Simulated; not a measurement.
# Si2Cu4Mg2Sb8, a composed functional: a self-consistent calculation at fixed positions

Program: an electronic-structure code (development build), plane waves with its own PAW datasets. The cell is a known structure type with other elements put in, at an estimated volume. It was generated, and needn't be a real material.

## Input

Lengths are in Å, energies in eV and positions fractional. Keys for the starting density, mixing and convergence are left out.

```yaml
crystal:
  lattice:
    - [8.214772, 0.0, 0.0]
    - [0.0, 7.020722, 0.0]
    - [0.0, 0.0, 6.721177]
  atoms:
    - { symbol: Si, position: [0.0, 0.3233, 0.0018] }
    - { symbol: Si, position: [0.5, 0.6767, 0.5018] }
    - { symbol: Cu, position: [0.25326, 0.17867, 0.4933] }
    - { symbol: Cu, position: [0.24674, 0.82133, 0.9933] }
    - { symbol: Cu, position: [0.74674, 0.17867, 0.4933] }
    - { symbol: Cu, position: [0.75326, 0.82133, 0.9933] }
    - { symbol: Mg, position: [0.0, 0.6538, 0.505] }
    - { symbol: Mg, position: [0.5, 0.3462, 0.005] }
    - { symbol: Sb, position: [0.23096, 0.16073, 0.12308] }
    - { symbol: Sb, position: [0.26904, 0.83927, 0.62308] }
    - { symbol: Sb, position: [0.76904, 0.16073, 0.12308] }
    - { symbol: Sb, position: [0.73096, 0.83927, 0.62308] }
    - { symbol: Sb, position: [0.0, 0.30609, 0.65144] }
    - { symbol: Sb, position: [0.5, 0.69391, 0.15144] }
    - { symbol: Sb, position: [0.0, 0.64227, 0.1092] }
    - { symbol: Sb, position: [0.5, 0.35773, 0.6092] }
kpoints:
  mp_grid: { grid: [3, 3, 3], shift: [0.0, 0.0, 0.5] }
magnetization:
  spin_polarized: false
scf:
  occupations: { method: gaussian, width: 0.0228 }
  lower_state_search: "off"
hamiltonian:
  pseudopotentials: { kind: paw }
  xc:
    exchange: { pbe: { weight: 1.0, kappa: 0.855, mu: 0.2793 } }
    correlation: pbesol
basis:
  ecutwfc: 420
```

## Result

- Free energy: -84151.8650 eV per cell, -5259.4916 eV per atom (its zero depends on the PAW datasets)
- Energy extrapolated to zero smearing: -84151.8630 eV per cell
- Valence electrons: 224
- k-points at the start of the run: 8
- Spin: not polarised

Electrons near each atom are the smooth valence density's integral over a sphere (radii in Å: Si 1.40, Cu 1.40, Mg 1.40, Sb 1.40). The spheres may overlap, only waves up to 11 Å⁻¹ are summed, and the values aren't ionic charges.

| Atom | Electrons |
|---|---|
| Si 1 | 3.97 |
| Si 2 | 3.97 |
| Cu 3 | 18.71 |
| Cu 4 | 18.71 |
| Cu 5 | 18.71 |
| Cu 6 | 18.71 |
| Mg 7 | 9.15 |
| Mg 8 | 9.15 |
| Sb 9 | 13.37 |
| Sb 10 | 13.37 |
| Sb 11 | 13.37 |
| Sb 12 | 13.37 |
| Sb 13 | 13.39 |
| Sb 14 | 13.39 |
| Sb 15 | 13.36 |
| Sb 16 | 13.36 |

Long-wave Fourier components of the smooth valence density, as its integral over the cell times exp(-iG·r), in electrons:

| h k l | d, Å | Re | Im |
|---|---|---|---|
| 0 1 0 | 7.021 | 20.4 | 0.00 |
| 1 1 0 | 5.337 | 0.00 | 1.84 |
| 1 -1 0 | 5.337 | 0.00 | -1.84 |
| 1 0 1 | 5.202 | -1.66 | 0.90 |
| 1 0 -1 | 5.202 | -1.66 | -0.90 |
| 0 1 1 | 4.855 | -1.28 | 41.4 |
| 0 1 -1 | 4.855 | 1.28 | 41.4 |
| 1 1 1 | 4.180 | 3.62 | 0.33 |
| 1 1 -1 | 4.180 | 3.62 | -0.33 |
| 1 -1 1 | 4.180 | 3.62 | 0.33 |
| 1 -1 -1 | 4.180 | 3.62 | -0.33 |
| 2 0 0 | 4.107 | -43.8 | 0.00 |
| 2 1 0 | 3.545 | -77.5 | 0.00 |
| 2 -1 0 | 3.545 | -77.5 | 0.00 |

This state isn't known to be the ground state.
